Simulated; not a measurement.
# Sc6Bi2, PBE with spin-orbit coupling: a self-consistent calculation at fixed positions

Program: an electronic-structure code (development build), plane waves with its own PAW datasets. The cell is a known structure type with other elements put in, at an estimated volume. It was generated, and needn't be a real material.

## Input

Lengths are in Å, energies in eV and positions fractional. Keys for the starting density, mixing and convergence are left out.

```yaml
crystal:
  lattice:
    - [6.670713, 0.0, 0.0]
    - [-3.335357, 5.777008, 0.0]
    - [0.0, 0.0, 5.384567]
  atoms:
    - { symbol: Sc, position: [0.833, 0.167, 0.25] }
    - { symbol: Sc, position: [0.666, 0.833, 0.75] }
    - { symbol: Sc, position: [0.833, 0.666, 0.25] }
    - { symbol: Sc, position: [0.167, 0.833, 0.75] }
    - { symbol: Sc, position: [0.334, 0.167, 0.25] }
    - { symbol: Sc, position: [0.167, 0.334, 0.75] }
    - { symbol: Bi, position: [0.3333, 0.6667, 0.25] }
    - { symbol: Bi, position: [0.6666, 0.3333, 0.75] }
kpoints:
  mp_grid: { grid: [3, 3, 4], shift: [0.0, 0.0, 0.5] }
magnetization:
  noncollinear: true
  spin_orbit: true
scf:
  occupations: { method: fermi_dirac }
hamiltonian:
  pseudopotentials: { kind: paw_fr }
  xc: pbe
basis:
  ecutwfc: 420
```

## Result

- Free energy: -37694.3307 eV per cell, -4711.7913 eV per atom (its zero depends on the PAW datasets)
- Energy extrapolated to zero smearing: -37694.1212 eV per cell
- Valence electrons: 96
- k-points at the start of the run: 8
- Spin: spinor wavefunctions, with every site's spin moment under 0.01 μB

Electrons near each atom are the smooth valence density's integral over a sphere (radii in Å: Sc 1.40, Bi 1.40). The spheres may overlap, only waves up to 11 Å⁻¹ are summed, and the values aren't ionic charges.

| Atom | Electrons |
|---|---|
| Sc 1 | 9.44 |
| Sc 2 | 9.44 |
| Sc 3 | 9.44 |
| Sc 4 | 9.44 |
| Sc 5 | 9.44 |
| Sc 6 | 9.44 |
| Bi 7 | 12.95 |
| Bi 8 | 12.95 |

Long-wave Fourier components of the smooth valence density, as its integral over the cell times exp(-iG·r), in electrons:

| h k l | d, Å | Re | Im |
|---|---|---|---|
| 0 1 0 | 5.777 | -3.19 | 0.00 |
| 1 0 0 | 5.777 | -3.20 | 0.00 |
| 1 -1 0 | 5.777 | -3.20 | 0.00 |
| 0 1 1 | 3.939 | 4.13 | 0.00 |
| 0 1 -1 | 3.939 | -4.13 | 0.00 |
| 1 0 1 | 3.939 | -4.12 | -0.01 |
| 1 0 -1 | 3.939 | 4.12 | 0.01 |
| 1 -1 1 | 3.939 | 4.12 | 0.01 |
| 1 -1 -1 | 3.939 | -4.12 | -0.01 |
| 1 -2 0 | 3.335 | 4.21 | 0.01 |
| 1 1 0 | 3.335 | 4.21 | 0.01 |
| 2 -1 0 | 3.335 | 4.21 | 0.01 |
| 0 2 0 | 2.889 | -25.9 | 0.00 |
| 2 0 0 | 2.889 | -25.9 | 0.00 |

This state isn't known to be the ground state.
